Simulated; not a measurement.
# In2Br6, PBE: a self-consistent calculation at fixed positions

Program: an electronic-structure code (development build), plane waves with its own PAW datasets. The cell is strained, with displaced atoms. It was generated, and needn't be a real material.

## Input

Lengths are in Å, energies in eV and positions fractional. Keys for the starting density, mixing and convergence are left out.

```yaml
crystal:
  lattice:
    - [6.60913, -0.056973, 0.058737]
    - [3.354461, -6.0638, -0.095032]
    - [2.090994, -0.152553, -6.251113]
  atoms:
    - { symbol: In, position: [0.121886, 0.691647, 0.023587] }
    - { symbol: In, position: [0.833546, 0.313632, 0.01914] }
    - { symbol: Br, position: [0.238932, 0.973116, 0.764504] }
    - { symbol: Br, position: [0.754183, 6.7e-05, 0.261371] }
    - { symbol: Br, position: [0.914956, 0.679224, 0.782802] }
    - { symbol: Br, position: [0.410712, 0.656987, 0.268294] }
    - { symbol: Br, position: [0.076092, 0.344202, 0.230884] }
    - { symbol: Br, position: [0.62475, 0.289033, 0.779564] }
kpoints:
  mp_grid: { grid: [3, 3, 3], shift: [0.0, 0.0, 0.5] }
magnetization:
  spin_polarized: false
scf:
  occupations: { method: fermi_dirac }
  lower_state_search: "off"
hamiltonian:
  pseudopotentials: { kind: paw }
  xc: pbe
basis:
  ecutwfc: 420
```

## Result

- Free energy: -27900.5112 eV per cell, -3487.5639 eV per atom (its zero depends on the PAW datasets)
- Energy extrapolated to zero smearing: -27900.5112 eV per cell
- Valence electrons: 68
- k-points at the start of the run: 14
- Spin: not polarised

Electrons near each atom are the smooth valence density's integral over a sphere (radii in Å: In 1.40, Br 1.40). The spheres may overlap, only waves up to 11 Å⁻¹ are summed, and the values aren't ionic charges.

| Atom | Electrons |
|---|---|
| In 1 | 11.46 |
| In 2 | 11.41 |
| Br 3 | 6.08 |
| Br 4 | 6.12 |
| Br 5 | 6.13 |
| Br 6 | 6.03 |
| Br 7 | 6.12 |
| Br 8 | 6.09 |

Long-wave Fourier components of the smooth valence density, as the integral over the cell of the density times exp(-iG·r), in electrons:

| h k l | d, Å | Re | Im |
|---|---|---|---|
| 0 0 1 | 6.265 | 24.3 | -3.02 |
| 0 1 0 | 6.031 | -6.96 | 0.76 |
| 1 1 0 | 5.581 | 12.4 | 2.43 |
| 1 0 0 | 5.568 | 14.5 | 3.05 |
| 1 1 1 | 4.951 | 9.37 | 1.13 |
| 1 0 1 | 4.812 | 12.4 | 1.26 |
| 0 1 1 | 4.439 | -7.73 | 2.23 |
| 0 1 -1 | 4.256 | -7.33 | -3.56 |
| 1 0 -1 | 3.720 | 12.2 | 2.67 |
| 1 1 -1 | 3.667 | 7.16 | 1.51 |
| 1 2 0 | 3.391 | -14.4 | -1.37 |
| 1 -1 0 | 3.383 | -17.7 | -1.99 |
| 1 2 1 | 3.272 | 3.72 | 0.59 |
| 2 1 1 | 3.238 | 13.9 | 2.49 |

This state isn't known to be the ground state.
